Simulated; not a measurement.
# Ba2Mg8Si6, a composed functional: a self-consistent calculation at fixed positions

Program: an electronic-structure code (development build), plane waves with its own PAW datasets. The cell is a slab in vacuum. It was generated, and needn't be a real material.

## Input

Lengths are in Å, energies in eV and positions fractional. Keys for the starting density, mixing and convergence are left out.

```yaml
crystal:
  lattice:
    - [4.59488, 0.0, 0.0]
    - [-0.005376, 4.568523, 0.0]
    - [0.0, 0.0, 32.31626404]
  atoms:
    - { symbol: Ba, position: [0.999763, 0.022612, 0.29998889] }
    - { symbol: Ba, position: [0.000948, 0.045958, 0.5584986] }
    - { symbol: Mg, position: [0.992214, 0.530407, 0.38381099] }
    - { symbol: Mg, position: [0.998285, 0.569977, 0.64305849] }
    - { symbol: Mg, position: [0.507222, 0.035293, 0.38317339] }
    - { symbol: Mg, position: [0.501476, 0.060717, 0.64416146] }
    - { symbol: Mg, position: [0.003061, 0.538649, 0.47774692] }
    - { symbol: Mg, position: [0.007161, 0.58217, 0.73697455] }
    - { symbol: Mg, position: [0.502871, 0.03796, 0.47790342] }
    - { symbol: Mg, position: [0.507319, 0.077611, 0.73681473] }
    - { symbol: Si, position: [0.002776, 0.029606, 0.42996663] }
    - { symbol: Si, position: [0.991254, 0.065445, 0.68943109] }
    - { symbol: Si, position: [0.50033, 0.521083, 0.3400509] }
    - { symbol: Si, position: [0.49793, 0.548925, 0.59839748] }
    - { symbol: Si, position: [0.487376, 0.509647, 0.26302545] }
    - { symbol: Si, position: [0.500634, 0.543895, 0.52195416] }
kpoints:
  mp_grid: { grid: [4, 4, 1], shift: [0.5, 0.5, 0.0] }
magnetization:
  spin_polarized: false
scf:
  occupations: { method: cold, width: 0.1044 }
  lower_state_search: "off"
hamiltonian:
  pseudopotentials: { kind: paw }
  xc:
    exchange: { pbe: { weight: 1.0, kappa: 0.782, mu: 0.2587 } }
    correlation: pbe
efield:
  axis: 3
  dipole_correction: true
  amplitude: 0.234
basis:
  ecutwfc: 420
```

## Result

- Free energy: -31255.3615 eV per cell, -1953.4601 eV per atom (its zero depends on the PAW datasets)
- Energy extrapolated to zero smearing: -31255.3608 eV per cell
- Valence electrons: 124
- k-points at the start of the run: 8
- Spin: not polarised

Electrons near each atom are the smooth valence density's integral over a sphere (radii in Å: Ba 1.40, Mg 1.40, Si 1.40). The spheres may overlap, only waves up to 11 Å⁻¹ are summed, and the values aren't ionic charges.

| Atom | Electrons |
|---|---|
| Ba 1 | 7.38 |
| Ba 2 | 7.42 |
| Mg 3 | 9.03 |
| Mg 4 | 9.02 |
| Mg 5 | 9.04 |
| Mg 6 | 9.02 |
| Mg 7 | 9.03 |
| Mg 8 | 8.82 |
| Mg 9 | 9.03 |
| Mg 10 | 8.82 |
| Si 11 | 3.35 |
| Si 12 | 3.34 |
| Si 13 | 3.36 |
| Si 14 | 3.32 |
| Si 15 | 2.92 |
| Si 16 | 3.35 |

Long-wave Fourier components of the smooth valence density, as the integral over the cell of the density times exp(-iG·r), in electrons:

| h k l | d, Å | Re | Im |
|---|---|---|---|
| 0 0 1 | 32.316 | -75.4 | 11.0 |
| 0 0 2 | 16.158 | -4.36 | 1.50 |
| 0 0 3 | 10.772 | 23.6 | -17.5 |
| 0 0 4 | 8.079 | 2.73 | 11.2 |
| 0 0 5 | 6.463 | -9.99 | 2.29 |
| 0 0 6 | 5.386 | -0.49 | 1.62 |
| 0 0 7 | 4.617 | -11.1 | -10.2 |
| 1 0 0 | 4.595 | 7.12 | 0.82 |
| 0 1 0 | 4.569 | 7.04 | -1.64 |
| 1 0 1 | 4.549 | -4.64 | -0.35 |
| 1 0 -1 | 4.549 | -4.83 | -0.92 |
| 0 1 1 | 4.524 | -4.86 | 1.51 |
| 0 1 -1 | 4.524 | -4.21 | 0.54 |
| 1 0 2 | 4.420 | -0.58 | 0.08 |

This state isn't known to be the ground state.
